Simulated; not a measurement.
# NaGdS2, r2SCAN +U with spin-orbit coupling: a self-consistent calculation at fixed positions

Program: an electronic-structure code (development build), plane waves with its own PAW datasets. The cell is strained, with displaced atoms. It was generated, and needn't be a real material.

## Input

Lengths are in Å, energies in eV and positions fractional. Keys for the starting density, mixing and convergence are left out.

```yaml
crystal:
  lattice:
    - [2.099591, 3.563167, -0.050669]
    - [-2.066057, 3.543806, -0.066526]
    - [-2.051059, 1.063114, 6.630765]
  atoms:
    - { symbol: Na, position: [0.980112, 0.020539, 0.002989] }
    - { symbol: Gd, position: [0.518663, 0.998609, 0.490298], spin: 7, spin_axis: [-0.2921, 0.1514, 0.94433] }
    - { symbol: S, position: [0.229149, 0.523292, 0.725055] }
    - { symbol: S, position: [0.794364, 0.453972, 0.268151] }
kpoints:
  mp_grid: { grid: [5, 5, 3], shift: [0.0, 0.0, 0.0] }
magnetization:
  noncollinear: true
  spin_orbit: true
scf:
  occupations: { method: fermi_dirac, width: 0.012 }
hamiltonian:
  pseudopotentials: { kind: paw_fr }
  xc: r2scan
  hubbard:
    projectors: all-electron-ortho-atomic
    sites: [{ species: Gd, l: f, u_eff: 3.59 }]
basis:
  ecutwfc: 500
```

## Result

- Free energy: -12635.1232 eV per cell, -3158.7808 eV per atom (its zero depends on the PAW datasets)
- Energy extrapolated to zero smearing: -12635.1232 eV per cell
- Valence electrons: 39
- k-points at the start of the run: 75
- Spin: spinor wavefunctions
- Total spin moment of the cell: about (-2.0, 1.1, 6.6) μB

Electrons near each atom are the smooth valence density's integral over a sphere (radii in Å: Na 1.40, Gd 1.40, S 1.32). The spheres may overlap, only waves up to 11 Å⁻¹ are summed, and the values aren't ionic charges. The spin moments are the program's own, under a smooth weight round each atom that overlaps its neighbours', so an atom can show some of a neighbour's spin and they needn't add up to the total.

| Atom | Electrons | Spin moment (x, y, z), μB |
|---|---|---|
| Na 1 | 8.22 | 0.00, 0.00, 0.00 |
| Gd 2 | 15.56 | -1.96, 1.02, 6.35 |
| S 3 | 5.37 | 0.01, -0.01, -0.03 |
| S 4 | 5.41 | 0.01, 0.00, -0.03 |

Eigenvalues of the Hubbard occupation matrices (spin and orbital together):

- Gd 2 4f: 0.00 0.00 0.00 0.00 0.01 0.01 0.01 1.00 1.00 1.00 1.00 1.00 1.00 1.00

Long-wave Fourier components of the smooth valence density, as the integral over the cell of the density times exp(-iG·r), in electrons:

| h k l | d, Å | Re | Im |
|---|---|---|---|
| 0 0 1 | 6.655 | -8.71 | -1.11 |
| 1 0 0 | 3.545 | -3.18 | 2.16 |
| 1 1 0 | 3.517 | -4.44 | 1.23 |
| 0 1 1 | 3.508 | -5.20 | -1.90 |
| 1 0 -1 | 3.404 | 11.6 | -0.39 |
| 0 1 0 | 3.394 | 11.9 | -1.27 |
| 0 0 2 | 3.328 | 12.0 | 0.85 |
| 1 1 1 | 3.312 | 11.8 | -0.82 |
| 1 1 -1 | 2.941 | 21.8 | -1.74 |
| 1 0 1 | 2.910 | 21.4 | -0.12 |
| 0 1 2 | 2.876 | 21.3 | 0.80 |
| 0 1 -1 | 2.697 | -1.53 | -0.14 |
| 1 0 -2 | 2.691 | -2.53 | 3.22 |
| 1 1 2 | 2.611 | -1.78 | -0.33 |

This state isn't known to be the ground state.
